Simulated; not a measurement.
# In2Se4Tl2, r2SCAN: a self-consistent calculation at fixed positions

Program: an electronic-structure code (development build), plane waves with its own PAW datasets. The cell is a known structure type with other elements put in, at an estimated volume, with no exact symmetry. It was generated, and needn't be a real material.

## Input

Lengths are in Å, energies in eV and positions fractional. Keys for the starting density, mixing and convergence are left out.

```yaml
crystal:
  lattice:
    - [-4.07812493, 4.06058643, 3.36530497]
    - [4.12627852, -4.01179386, 3.36455036]
    - [4.02017932, 3.95384726, -3.30772122]
  atoms:
    - { symbol: In, position: [0.758014, 0.228777, 0.423162] }
    - { symbol: In, position: [0.304949, 0.801946, 0.511668] }
    - { symbol: Se, position: [0.704419, 0.178957, 0.793129] }
    - { symbol: Se, position: [0.213265, 0.287805, 0.501866] }
    - { symbol: Se, position: [0.258263, 0.791381, 0.149578] }
    - { symbol: Se, position: [0.7887, 0.651589, 0.490436] }
    - { symbol: Tl, position: [0.251681, 0.263177, 0.050556] }
    - { symbol: Tl, position: [0.728185, 0.728315, 0.974149] }
kpoints:
  mp_grid: { grid: [4, 4, 3], shift: [0.5, 0.0, 0.0] }
magnetization:
  spin_polarized: false
scf:
  occupations: { method: fermi_dirac, width: 0.0232 }
  lower_state_search: "off"
hamiltonian:
  pseudopotentials: { kind: paw }
  xc: r2scan
basis:
  ecutwfc: 500
```

## Result

- Free energy: -56056.4192 eV per cell, -7007.0524 eV per atom (its zero depends on the PAW datasets)
- Energy extrapolated to zero smearing: -56056.4192 eV per cell
- Valence electrons: 116
- k-points at the start of the run: 24
- Spin: not polarised

Electrons near each atom are the smooth valence density's integral over a sphere (radii in Å: In 1.40, Se 1.40, Tl 1.40). The spheres may overlap, only waves up to 11 Å⁻¹ are summed, and the values aren't ionic charges.

| Atom | Electrons |
|---|---|
| In 1 | 11.37 |
| In 2 | 11.64 |
| Se 3 | 15.18 |
| Se 4 | 14.91 |
| Se 5 | 15.19 |
| Se 6 | 14.94 |
| Tl 7 | 11.20 |
| Tl 8 | 11.18 |

Long-wave Fourier components of the smooth valence density, as the integral over the cell of the density times exp(-iG·r), in electrons:

| h k l | d, Å | Re | Im |
|---|---|---|---|
| 1 -1 0 | 5.754 | -6.14 | -2.11 |
| 0 0 1 | 5.671 | -16.0 | -4.24 |
| 0 1 0 | 5.224 | 0.74 | -1.84 |
| 1 0 0 | 5.190 | -2.59 | -0.10 |
| 1 0 -1 | 5.152 | 15.9 | 0.31 |
| 0 1 -1 | 5.116 | -5.17 | 3.39 |
| 1 -1 -1 | 4.073 | 7.98 | 2.10 |
| 1 -1 1 | 4.007 | 0.24 | 1.63 |
| 1 1 -1 | 3.364 | 12.7 | 9.55 |
| 1 -2 0 | 3.218 | -37.5 | 8.49 |
| 0 1 1 | 3.207 | 19.2 | 7.74 |
| 2 -1 -1 | 3.201 | -32.8 | 3.84 |
| 2 -1 0 | 3.194 | 17.7 | -4.01 |
| 1 0 1 | 3.182 | -23.5 | -6.41 |

This state isn't known to be the ground state.
